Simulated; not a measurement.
# As2Mn2Se, LDA: a self-consistent calculation at fixed positions

Program: an electronic-structure code (development build), plane waves with its own PAW datasets. The cell is disordered. It was generated, and needn't be a real material.

## Input

Lengths are in Å, energies in eV and positions fractional. Keys for the starting density, mixing and convergence are left out.

```yaml
crystal:
  lattice:
    - [4.722516, 0.058568, -0.726391]
    - [0.098775, 5.403545, 0.070106]
    - [-0.775209, 1.413592, 4.785754]
  atoms:
    - { symbol: As, position: [0.786932, 0.101779, 0.725686] }
    - { symbol: As, position: [0.159638, 0.943886, 0.286209] }
    - { symbol: Mn, position: [0.207713, 0.386393, 0.488191] }
    - { symbol: Mn, position: [0.384305, 0.679239, 0.944664] }
    - { symbol: Se, position: [0.720209, 0.666686, 0.54459] }
kpoints:
  mp_grid: { grid: [4, 4, 4], shift: [0.0, 0.5, 0.0] }
magnetization:
  spin_polarized: false
scf:
  occupations: { method: fermi_dirac, width: 0.1366 }
  lower_state_search: "off"
hamiltonian:
  pseudopotentials: { kind: paw }
  xc: lda
basis:
  ecutwfc: 420
```

## Result

- Free energy: -22605.7389 eV per cell, -4521.1478 eV per atom (its zero depends on the PAW datasets)
- Energy extrapolated to zero smearing: -22605.3227 eV per cell
- Valence electrons: 76
- k-points at the start of the run: 32
- Spin: not polarised

Electrons near each atom are the smooth valence density's integral over a sphere (radii in Å: As 1.40, Mn 1.40, Se 1.40). The spheres may overlap, only waves up to 11 Å⁻¹ are summed, and the values aren't ionic charges.

| Atom | Electrons |
|---|---|
| As 1 | 13.71 |
| As 2 | 13.75 |
| Mn 3 | 13.95 |
| Mn 4 | 13.83 |
| Se 5 | 14.82 |

Long-wave Fourier components of the smooth valence density, as its integral over the cell times exp(-iG·r), in electrons:

| h k l | d, Å | Re | Im |
|---|---|---|---|
| 0 1 0 | 5.134 | -0.01 | 11.8 |
| 0 0 1 | 4.589 | -18.1 | 7.16 |
| 1 0 0 | 4.535 | 0.90 | -5.87 |
| 0 1 1 | 4.117 | 10.0 | 3.40 |
| 1 0 -1 | 3.895 | 11.2 | 0.02 |
| 1 1 0 | 3.628 | 9.30 | -5.42 |
| 1 -1 -1 | 3.370 | 3.64 | 9.36 |
| 1 -1 0 | 3.208 | 10.4 | 15.7 |
| 0 1 -1 | 2.990 | 2.53 | 10.3 |
| 1 1 -1 | 2.890 | 30.1 | -3.70 |
| 1 0 1 | 2.814 | -27.5 | -12.1 |
| 1 1 1 | 2.804 | 13.4 | -0.91 |
| 0 2 1 | 2.614 | 15.6 | -15.6 |
| 0 2 0 | 2.567 | -0.07 | -9.25 |

This state isn't known to be the ground state.
